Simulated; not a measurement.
# Ba2CuWO5, PBE +U: a self-consistent calculation at fixed positions

Program: an electronic-structure code (development build), plane waves with its own PAW datasets. The cell is a crystal's, with a point defect. It was generated, and needn't be a real material.

## Input

Lengths are in Å, energies in eV and positions fractional. Keys for the starting density, mixing and convergence are left out.

```yaml
crystal:
  lattice:
    - [0.049837, 5.41588, 0.105311]
    - [5.553685, 0.049837, -0.061956]
    - [2.849843, 2.651131, -4.371581]
  atoms:
    - { symbol: Ba, position: [0.754517, 0.248694, 0.496822] }
    - { symbol: Ba, position: [0.257045, 0.760595, 0.488782] }
    - { symbol: Cu, position: [0.002841, 0.000591, 0.999278], spin: 2.19 }
    - { symbol: W, position: [0.485977, 0.499288, 0.012235], spin: 0.0 }
    - { symbol: O, position: [0.249652, 0.266335, 0.995372] }
    - { symbol: O, position: [0.272313, 0.770346, 0.002192] }
    - { symbol: O, position: [0.771451, 0.727401, 0.998379] }
    - { symbol: O, position: [0.744442, 0.246575, 0.987035] }
    - { symbol: O, position: [0.285592, 0.283298, 0.43771] }
kpoints:
  mp_grid: { grid: [4, 4, 4], shift: [0.5, 0.5, 0.5] }
magnetization:
  spin_polarized: true
scf:
  occupations: { method: fermi_dirac }
  lower_state_search: "off"
hamiltonian:
  pseudopotentials: { kind: paw }
  xc: pbe
  hubbard:
    projectors: all-electron-ortho-atomic
    sites: [{ species: Cu, l: d, u: 6.22, j: 0.97 }]
total_charge: 1
basis:
  ecutwfc: 420
```

## Result

- Free energy: -31762.7774 eV per cell, -3529.1975 eV per atom (its zero depends on the PAW datasets)
- Valence electrons: 82
- Spin: collinear
- Total spin moment of the cell: about -0.5 μB

Electrons near each atom are the smooth valence density's integral over a sphere (radii in Å: Ba 1.40, Cu 1.40, W 1.40, O 0.95). The spheres may overlap, only waves up to 11 Å⁻¹ are summed, and the values aren't ionic charges. The spin moments are the program's own, from other spheres that don't overlap.

| Atom | Electrons | Spin moment, μB |
|---|---|---|
| Ba 1 | 7.35 | 0.00 |
| Ba 2 | 7.34 | 0.00 |
| Cu 3 | 19.02 | -0.29 |
| W 4 | 13.27 | 0.00 |
| O 5 | 5.70 | -0.04 |
| O 6 | 5.73 | -0.04 |
| O 7 | 5.67 | -0.04 |
| O 8 | 5.67 | -0.04 |
| O 9 | 5.70 | 0.00 |

Eigenvalues of the Hubbard occupation matrices (spin up; spin down):

- Cu 3 3d: 0.72 0.96 0.99 0.99 0.99; 0.96 0.99 0.99 0.99 0.99

Long-wave Fourier components of the smooth valence density, as its integral over the cell times exp(-iG·r), in electrons:

| h k l | d, Å | Re | Im |
|---|---|---|---|
| 0 1 1 | 4.741 | 5.56 | 6.05 |
| 1 0 0 | 4.688 | 5.13 | -6.44 |
| 0 1 0 | 4.645 | 5.42 | -5.54 |
| 1 0 1 | 4.530 | 4.95 | 5.05 |
| 0 0 1 | 4.390 | 31.2 | -2.69 |
| 1 1 1 | 3.912 | 19.6 | -0.57 |
| 1 -1 0 | 3.840 | 19.6 | -0.35 |
| 1 -1 -1 | 2.954 | 23.7 | 1.72 |
| 1 1 0 | 2.938 | 23.7 | 1.34 |
| 1 1 2 | 2.904 | 23.2 | -2.27 |
| 1 -1 1 | 2.831 | 22.7 | -2.38 |
| 0 2 1 | 2.776 | 14.1 | -0.55 |
| 2 0 1 | 2.706 | 13.6 | 1.32 |
| 1 0 -1 | 2.617 | 10.2 | 2.01 |

This state isn't known to be the ground state.
